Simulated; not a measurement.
# Cs2Br6Li2, HSE06: a self-consistent calculation at fixed positions

Program: an electronic-structure code (development build), plane waves with its own PAW datasets. The cell is a known structure type with other elements put in, at an estimated volume. It was generated, and needn't be a real material.

## Input

Lengths are in Å, energies in eV and positions fractional. Keys for the starting density, mixing and convergence are left out.

```yaml
crystal:
  lattice:
    - [7.584473, 0.0, 0.0]
    - [-3.792237, 6.568351, 0.0]
    - [0.0, 0.0, 6.489399]
  atoms:
    - { symbol: Cs, position: [0.6667, 0.3333, 0.25] }
    - { symbol: Cs, position: [0.3334, 0.6667, 0.75] }
    - { symbol: Br, position: [0.1667, 0.8333, 0.25] }
    - { symbol: Br, position: [0.3334, 0.1667, 0.75] }
    - { symbol: Br, position: [0.1667, 0.3334, 0.25] }
    - { symbol: Br, position: [0.8333, 0.1667, 0.75] }
    - { symbol: Br, position: [0.6666, 0.8333, 0.25] }
    - { symbol: Br, position: [0.8333, 0.6666, 0.75] }
    - { symbol: Li, position: [0.0, 0.0, 0.0] }
    - { symbol: Li, position: [0.0, 0.0, 0.5] }
kpoints:
  mp_grid: { grid: [2, 2, 2], shift: [0, 0, 0] }
magnetization:
  spin_polarized: false
scf:
  occupations: { method: fermi_dirac }
hamiltonian:
  pseudopotentials: { kind: paw }
  xc: hse06
basis:
  ecutwfc: 420
```

## Result

The hybrid ran on the mesh above. Its free energy and density were then corrected to a 3×3×3 mesh, by adding the change that a PBE run showed between the two meshes.

- Free energy: -28483.0396 eV per cell, -2848.3040 eV per atom (its zero depends on the PAW datasets)
- Valence electrons: 66
- k-points at the start of the run: 6
- Spin: not polarised

Electrons near each atom are the smooth valence density's integral over a sphere (radii in Å: Cs 1.40, Br 1.40, Li 1.40). The spheres may overlap, only waves up to 11 Å⁻¹ are summed, and the values aren't ionic charges.

| Atom | Electrons |
|---|---|
| Cs 1 | 6.68 |
| Cs 2 | 6.68 |
| Br 3 | 5.99 |
| Br 4 | 5.99 |
| Br 5 | 5.99 |
| Br 6 | 5.99 |
| Br 7 | 5.99 |
| Br 8 | 5.99 |
| Li 9 | 2.58 |
| Li 10 | 2.58 |

Long-wave Fourier components of the smooth valence density, as its integral over the cell times exp(-iG·r), in electrons:

| h k l | d, Å | Re | Im |
|---|---|---|---|
| 0 1 0 | 6.568 | 4.07 | 0.00 |
| 1 0 0 | 6.568 | 4.07 | 0.00 |
| 1 -1 0 | 6.568 | 4.07 | 0.00 |
| 0 1 1 | 4.616 | -0.93 | 0.00 |
| 0 1 -1 | 4.616 | 0.93 | 0.00 |
| 1 0 1 | 4.616 | 0.92 | 0.00 |
| 1 0 -1 | 4.616 | -0.92 | 0.00 |
| 1 -1 1 | 4.616 | -0.92 | 0.00 |
| 1 -1 -1 | 4.616 | 0.92 | 0.00 |
| 1 1 0 | 3.792 | 4.60 | 0.00 |
| 1 -2 0 | 3.792 | 4.60 | 0.00 |
| 2 -1 0 | 3.792 | 4.60 | -0.01 |
| 0 2 0 | 3.284 | -9.80 | 0.00 |
| 2 0 0 | 3.284 | -9.79 | 0.00 |

This state isn't known to be the ground state.
